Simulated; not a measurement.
# Mg2Cr4O8, a composed functional: a self-consistent calculation at fixed positions

Program: an electronic-structure code (development build), plane waves with its own PAW datasets. The cell is strained, with displaced atoms. It was generated, and needn't be a real material.

## Input

Lengths are in Å, energies in eV and positions fractional. Keys for the starting density, mixing and convergence are left out.

```yaml
crystal:
  lattice:
    - [-0.051919, 4.237898, 4.211204]
    - [4.245058, -0.084691, 4.243976]
    - [4.183794, 4.209407, -0.023427]
  atoms:
    - { symbol: Mg, position: [0.069297, 0.136731, 0.160579] }
    - { symbol: Mg, position: [0.883726, 0.893755, 0.845948] }
    - { symbol: Cr, position: [0.528219, 0.494053, 0.470752] }
    - { symbol: Cr, position: [0.032905, 0.469404, 0.501453] }
    - { symbol: Cr, position: [0.498175, 0.531594, 0.008342] }
    - { symbol: Cr, position: [0.479185, 0.014464, 0.498722] }
    - { symbol: O, position: [0.248621, 0.267827, 0.288995] }
    - { symbol: O, position: [0.292105, 0.720253, 0.766235] }
    - { symbol: O, position: [0.229875, 0.274157, 0.740749] }
    - { symbol: O, position: [0.732591, 0.320318, 0.738365] }
    - { symbol: O, position: [0.739919, 0.271153, 0.223103] }
    - { symbol: O, position: [0.76453, 0.708626, 0.751368] }
    - { symbol: O, position: [0.25314, 0.728993, 0.261941] }
    - { symbol: O, position: [0.732588, 0.726241, 0.291945] }
kpoints:
  mp_grid: { grid: [4, 4, 4], shift: [0.5, 0.0, 0.0] }
magnetization:
  spin_polarized: false
scf:
  occupations: { method: cold, width: 0.2752 }
  lower_state_search: "off"
hamiltonian:
  pseudopotentials: { kind: paw }
  xc: { exchange: rpbe, correlation: lda }
basis:
  ecutwfc: 420
```

## Result

- Free energy: -22129.7363 eV per cell, -1580.6954 eV per atom (its zero depends on the PAW datasets)
- Energy extrapolated to zero smearing: -22129.7409 eV per cell
- Valence electrons: 124
- k-points at the start of the run: 32
- Spin: not polarised

Electrons near each atom are the smooth valence density's integral over a sphere (radii in Å: Mg 1.40, Cr 1.40, O 0.95). The spheres may overlap, only waves up to 11 Å⁻¹ are summed, and the values aren't ionic charges.

| Atom | Electrons |
|---|---|
| Mg 1 | 10.31 |
| Mg 2 | 9.34 |
| Cr 3 | 13.88 |
| Cr 4 | 14.54 |
| Cr 5 | 14.25 |
| Cr 6 | 13.62 |
| O 7 | 5.85 |
| O 8 | 5.75 |
| O 9 | 5.74 |
| O 10 | 5.76 |
| O 11 | 5.88 |
| O 12 | 5.76 |
| O 13 | 5.77 |
| O 14 | 5.74 |

Long-wave Fourier components of the smooth valence density, as its integral over the cell times exp(-iG·r), in electrons:

| h k l | d, Å | Re | Im |
|---|---|---|---|
| 0 1 0 | 4.974 | -19.4 | -2.28 |
| 1 0 0 | 4.923 | -11.4 | 0.24 |
| 0 0 1 | 4.880 | -16.2 | -2.48 |
| 1 1 1 | 4.844 | 17.4 | -3.93 |
| 1 0 1 | 4.265 | -0.03 | 5.24 |
| 0 1 1 | 4.239 | -2.87 | 5.64 |
| 1 1 0 | 4.239 | 3.17 | -7.19 |
| 1 -1 0 | 3.047 | 14.8 | 4.34 |
| 0 1 -1 | 3.026 | 14.2 | 3.98 |
| 1 2 1 | 3.000 | -14.9 | 1.30 |
| 1 0 -1 | 2.995 | 12.6 | 1.69 |
| 2 1 1 | 2.987 | -14.0 | -8.42 |
| 1 1 2 | 2.967 | -15.2 | -2.51 |
| 1 -1 1 | 2.598 | 23.0 | 2.95 |

This state isn't known to be the ground state.
